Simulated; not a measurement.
# O6Pb2TeCo, HSE06: a self-consistent calculation at fixed positions

Program: an electronic-structure code (development build), plane waves with its own PAW datasets. The cell is a known structure type with other elements put in, at an estimated volume. It was generated, and needn't be a real material.

## Input

Lengths are in Å, energies in eV and positions fractional. Keys for the starting density, mixing and convergence are left out.

```yaml
crystal:
  lattice:
    - [0.0, 4.00534, 4.00534]
    - [4.00534, 0.0, 4.00534]
    - [4.00534, 4.00534, 0.0]
  atoms:
    - { symbol: O, position: [0.7393, 0.2607, 0.2607] }
    - { symbol: O, position: [0.2607, 0.7393, 0.2607] }
    - { symbol: O, position: [0.2607, 0.7393, 0.7393] }
    - { symbol: O, position: [0.7393, 0.2607, 0.7393] }
    - { symbol: O, position: [0.2607, 0.2607, 0.7393] }
    - { symbol: O, position: [0.7393, 0.7393, 0.2607] }
    - { symbol: Pb, position: [0.25, 0.25, 0.25] }
    - { symbol: Pb, position: [0.75, 0.75, 0.75] }
    - { symbol: Te, position: [0.5, 0.5, 0.5] }
    - { symbol: Co, position: [0.0, 0.0, 0.0] }
kpoints:
  mp_grid: { grid: [2, 2, 2], shift: [0, 0, 0] }
magnetization:
  spin_polarized: false
scf:
  occupations: { method: fermi_dirac }
hamiltonian:
  pseudopotentials: { kind: paw }
  xc: hse06
basis:
  ecutwfc: 420
```

## Result

The hybrid ran on the mesh above. Its free energy and density were then corrected to a 4×4×4 mesh, by adding the change that a PBE run showed between the two meshes.

- Free energy: -39325.3289 eV per cell, -3932.5329 eV per atom (its zero depends on the PAW datasets)
- Valence electrons: 97
- k-points at the start of the run: 3
- Spin: not polarised

Electrons near each atom are the smooth valence density's integral over a sphere (radii in Å: O 0.95, Pb 1.40, Te 1.40, Co 1.39). The spheres may overlap, only waves up to 11 Å⁻¹ are summed, and the values aren't ionic charges.

| Atom | Electrons |
|---|---|
| O 1 | 5.76 |
| O 2 | 5.76 |
| O 3 | 5.76 |
| O 4 | 5.76 |
| O 5 | 5.76 |
| O 6 | 5.76 |
| Pb 7 | 11.70 |
| Pb 8 | 11.70 |
| Te 9 | 15.41 |
| Co 10 | 16.50 |

Long-wave Fourier components of the smooth valence density, as its integral over the cell times exp(-iG·r), in electrons:

| h k l | d, Å | Re | Im |
|---|---|---|---|
| 0 0 1 | 4.625 | 0.36 | 0.00 |
| 0 1 0 | 4.625 | 0.36 | 0.00 |
| 1 0 0 | 4.625 | 0.36 | 0.00 |
| 1 1 1 | 4.625 | 0.36 | 0.00 |
| 0 1 1 | 4.005 | 16.8 | 0.00 |
| 1 0 1 | 4.005 | 16.8 | 0.00 |
| 1 1 0 | 4.005 | 16.8 | 0.00 |
| 0 1 -1 | 2.832 | 26.2 | 0.00 |
| 1 0 -1 | 2.832 | 26.2 | 0.00 |
| 1 1 2 | 2.832 | 26.2 | 0.00 |
| 1 2 1 | 2.832 | 26.2 | 0.00 |
| 1 -1 0 | 2.832 | 26.2 | 0.00 |
| 2 1 1 | 2.832 | 26.2 | 0.00 |
| 1 1 -1 | 2.415 | 4.06 | 0.00 |

This state isn't known to be the ground state.
